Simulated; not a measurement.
# Au4Cl4, r2SCAN: a self-consistent calculation at fixed positions

Program: an electronic-structure code (development build), plane waves with its own PAW datasets. The cell is a known structure type with other elements put in, then strained and with its atoms displaced. It was generated, and needn't be a real material. It carries a charge of +2 e.

## Input

Lengths are in Å, energies in eV and positions fractional. Keys for the starting density, mixing and convergence are left out.

```yaml
crystal:
  lattice:
    - [3.796728, 0.001775, -0.098438]
    - [0.001775, 3.796228, -0.060916]
    - [-0.310701, -0.192269, 12.578351]
  atoms:
    - { symbol: Au, position: [0.0131, 0.977874, 0.990445] }
    - { symbol: Au, position: [0.47485, 0.000771, 0.497245] }
    - { symbol: Au, position: [0.499097, 0.510025, 0.999993] }
    - { symbol: Au, position: [0.994318, 0.514024, 0.497808] }
    - { symbol: Cl, position: [0.225957, 0.210345, 0.152487] }
    - { symbol: Cl, position: [0.256649, 0.284725, 0.653522] }
    - { symbol: Cl, position: [0.741708, 0.764919, 0.348073] }
    - { symbol: Cl, position: [0.806295, 0.707694, 0.8477] }
kpoints:
  mp_grid: { grid: [5, 5, 2], shift: [0.5, 0.0, 0.5] }
magnetization:
  spin_polarized: false
scf:
  occupations: { method: fermi_dirac }
  lower_state_search: "off"
hamiltonian:
  pseudopotentials: { kind: paw }
  xc: r2scan
total_charge: 2
basis:
  ecutwfc: 500
```

## Result

- Free energy: -57005.6710 eV per cell, -7125.7089 eV per atom (its zero depends on the PAW datasets)
- Energy extrapolated to zero smearing: -57005.6200 eV per cell
- Valence electrons: 102
- k-points at the start of the run: 25
- Spin: not polarised

Electrons near each atom are the smooth valence density's integral over a sphere (radii in Å: Au 1.40, Cl 1.28). The spheres may overlap, only waves up to 11 Å⁻¹ are summed, and the values aren't ionic charges.

| Atom | Electrons |
|---|---|
| Au 1 | 18.08 |
| Au 2 | 17.86 |
| Au 3 | 17.75 |
| Au 4 | 17.91 |
| Cl 5 | 6.09 |
| Cl 6 | 6.11 |
| Cl 7 | 6.16 |
| Cl 8 | 6.24 |

Long-wave Fourier components of the smooth valence density, as the integral over the cell of the density times exp(-iG·r), in electrons:

| h k l | d, Å | Re | Im |
|---|---|---|---|
| 0 0 1 | 12.561 | 0.00 | 0.56 |
| 0 0 2 | 6.281 | 58.6 | 3.04 |
| 0 0 3 | 4.187 | -0.20 | 1.13 |
| 0 1 0 | 3.795 | -0.65 | 3.98 |
| 1 0 0 | 3.793 | 1.89 | -3.12 |
| 1 0 -1 | 3.683 | 0.94 | -1.26 |
| 0 1 -1 | 3.665 | 0.04 | 3.59 |
| 0 1 1 | 3.602 | 0.08 | -0.54 |
| 1 0 1 | 3.581 | 1.46 | 1.83 |
| 1 0 -2 | 3.322 | 13.5 | -4.61 |
| 0 1 -2 | 3.294 | 14.3 | 2.82 |
| 0 1 2 | 3.204 | -13.8 | 4.43 |
| 1 0 2 | 3.177 | -13.8 | -0.43 |
| 0 0 4 | 3.140 | 36.7 | 4.59 |

This state isn't known to be the ground state.
